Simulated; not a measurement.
# Fe6Pd2, BLYP: a self-consistent calculation at fixed positions

Program: an electronic-structure code (development build), plane waves with its own PAW datasets. The cell is strained, with displaced atoms. It was generated, and needn't be a real material.

## Input

Lengths are in Å, energies in eV and positions fractional. Keys for the starting density, mixing and convergence are left out.

```yaml
crystal:
  lattice:
    - [7.400142, 0.082806, 0.120774]
    - [0.041403, 3.937037, -0.126463]
    - [0.060387, -0.126463, 3.777694]
  atoms:
    - { symbol: Fe, position: [0.000956, 0.479027, 0.520362] }
    - { symbol: Fe, position: [0.499679, 0.504403, 0.512139] }
    - { symbol: Fe, position: [0.248333, 0.040989, 0.512741] }
    - { symbol: Fe, position: [0.736999, 0.022713, 0.471394] }
    - { symbol: Fe, position: [0.248372, 0.493311, 0.038725] }
    - { symbol: Fe, position: [0.754321, 0.511299, 0.023974] }
    - { symbol: Pd, position: [0.013202, 0.98943, 0.988956] }
    - { symbol: Pd, position: [0.497655, 0.958525, 0.997784] }
kpoints:
  mp_grid: { grid: [3, 5, 5], shift: [0.0, 0.0, 0.5] }
magnetization:
  spin_polarized: false
scf:
  occupations: { method: fermi_dirac }
  lower_state_search: "off"
hamiltonian:
  pseudopotentials: { kind: paw }
  xc: blyp
basis:
  ecutwfc: 420
```

## Result

- Free energy: -40900.2224 eV per cell, -5112.5278 eV per atom (its zero depends on the PAW datasets)
- Energy extrapolated to zero smearing: -40899.8748 eV per cell
- Valence electrons: 132
- k-points at the start of the run: 38
- Spin: not polarised

Electrons near each atom are the smooth valence density's integral over a sphere (radii in Å: Fe 1.40, Pd 1.40). The spheres may overlap, only waves up to 11 Å⁻¹ are summed, and the values aren't ionic charges.

| Atom | Electrons |
|---|---|
| Fe 1 | 15.63 |
| Fe 2 | 15.65 |
| Fe 3 | 15.70 |
| Fe 4 | 15.60 |
| Fe 5 | 15.66 |
| Fe 6 | 15.60 |
| Pd 7 | 17.43 |
| Pd 8 | 17.45 |

Long-wave Fourier components of the smooth valence density, as the integral over the cell of the density times exp(-iG·r), in electrons:

| h k l | d, Å | Re | Im |
|---|---|---|---|
| 1 0 0 | 7.396 | -0.56 | -1.80 |
| 0 1 0 | 3.930 | 0.71 | -1.69 |
| 0 0 1 | 3.770 | 1.27 | -2.55 |
| 2 0 0 | 3.698 | 1.35 | -3.84 |
| 1 1 0 | 3.504 | -3.57 | -5.22 |
| 1 -1 0 | 3.437 | 1.83 | 3.41 |
| 1 0 1 | 3.405 | 3.45 | 0.72 |
| 1 0 -1 | 3.314 | -0.83 | -2.13 |
| 0 1 -1 | 2.815 | 0.54 | 7.52 |
| 2 1 0 | 2.725 | -0.37 | 2.61 |
| 2 0 1 | 2.685 | -0.32 | 9.24 |
| 2 -1 0 | 2.662 | 0.17 | -9.83 |
| 1 -1 1 | 2.638 | 3.81 | -0.39 |
| 0 1 1 | 2.635 | 0.21 | 10.7 |

This state isn't known to be the ground state. Spin polarisation was switched off, and a magnetic state may lie much lower.
